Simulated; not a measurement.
# V2Cr2O8, PBE +U: a self-consistent calculation at fixed positions

Program: an electronic-structure code (development build), plane waves with its own PAW datasets. The cell is a known structure type with other elements put in, at an estimated volume. It was generated, and needn't be a real material.

## Input

Lengths are in Å, energies in eV and positions fractional. Keys for the starting density, mixing and convergence are left out.

```yaml
crystal:
  lattice:
    - [2.81922883, 4.26687116, 0.0]
    - [2.81922883, -4.26687116, 0.0]
    - [0.0, 0.0, -6.5806526]
  atoms:
    - { symbol: V, position: [0.0, 0.0, 0.0], spin: -2.0 }
    - { symbol: V, position: [0.0, 0.0, 0.5], spin: -2.0 }
    - { symbol: Cr, position: [0.36038, 0.63962, 0.75], spin: 3.0 }
    - { symbol: Cr, position: [0.63962, 0.36038, 0.25], spin: 3.0 }
    - { symbol: O, position: [0.2474, 0.7526, 0.9586] }
    - { symbol: O, position: [0.7526, 0.2474, 0.4586] }
    - { symbol: O, position: [0.7526, 0.2474, 0.0414] }
    - { symbol: O, position: [0.2474, 0.7526, 0.5414] }
    - { symbol: O, position: [0.7188, 0.7738, 0.75] }
    - { symbol: O, position: [0.2812, 0.2262, 0.25] }
    - { symbol: O, position: [0.7738, 0.7188, 0.25] }
    - { symbol: O, position: [0.2262, 0.2812, 0.75] }
kpoints:
  mp_grid: { grid: [4, 4, 3], shift: [0.0, 0.0, 0.5] }
magnetization:
  spin_polarized: true
scf:
  occupations: { method: fermi_dirac, width: 0.0231 }
hamiltonian:
  pseudopotentials: { kind: paw }
  xc: pbe
  hubbard:
    projectors: all-electron-ortho-atomic
    sites:
      - { species: Cr, l: d, u_eff: 5.98 }
      - { species: V, l: d, u_eff: 6.23 }
basis:
  ecutwfc: 420
```

## Result

- Free energy: -17102.9160 eV per cell, -1425.2430 eV per atom (its zero depends on the PAW datasets)
- Energy extrapolated to zero smearing: -17102.9160 eV per cell
- Valence electrons: 102
- k-points at the start of the run: 14
- Spin: collinear
- Total spin moment of the cell: about -6.0 μB

Electrons near each atom are the smooth valence density's integral over a sphere (radii in Å: V 1.40, Cr 1.40, O 0.95). The spheres may overlap, only waves up to 11 Å⁻¹ are summed, and the values aren't ionic charges. The spin moments are the program's own, from other spheres that don't overlap.

| Atom | Electrons | Spin moment, μB |
|---|---|---|
| V 1 | 11.96 | -2.20 |
| V 2 | 11.96 | -2.20 |
| Cr 3 | 16.25 | -0.72 |
| Cr 4 | 16.25 | -0.72 |
| O 5 | 5.65 | 0.23 |
| O 6 | 5.65 | 0.23 |
| O 7 | 5.65 | 0.23 |
| O 8 | 5.65 | 0.23 |
| O 9 | 5.74 | 0.11 |
| O 10 | 5.74 | 0.11 |
| O 11 | 5.74 | 0.11 |
| O 12 | 5.74 | 0.11 |

Long-wave Fourier components of the smooth valence density, as its integral over the cell times exp(-iG·r), in electrons:

| h k l | d, Å | Re | Im |
|---|---|---|---|
| 0 1 0 | 4.704 | 6.13 | 0.00 |
| 1 0 0 | 4.704 | 6.13 | 0.00 |
| 1 -1 0 | 4.267 | 14.8 | 0.00 |
| 0 1 1 | 3.827 | -21.2 | 0.00 |
| 0 1 -1 | 3.827 | 21.2 | 0.00 |
| 1 0 1 | 3.827 | 21.2 | 0.00 |
| 1 0 -1 | 3.827 | -21.2 | 0.00 |
| 1 -1 1 | 3.580 | -26.3 | 0.00 |
| 1 -1 -1 | 3.580 | 26.3 | 0.00 |
| 0 0 2 | 3.290 | -4.43 | 0.00 |
| 1 1 0 | 2.819 | 33.2 | 0.00 |
| 0 1 2 | 2.696 | 26.9 | 0.00 |
| 0 1 -2 | 2.696 | 26.9 | 0.00 |
| 1 0 2 | 2.696 | 26.9 | 0.00 |

This state isn't known to be the ground state.
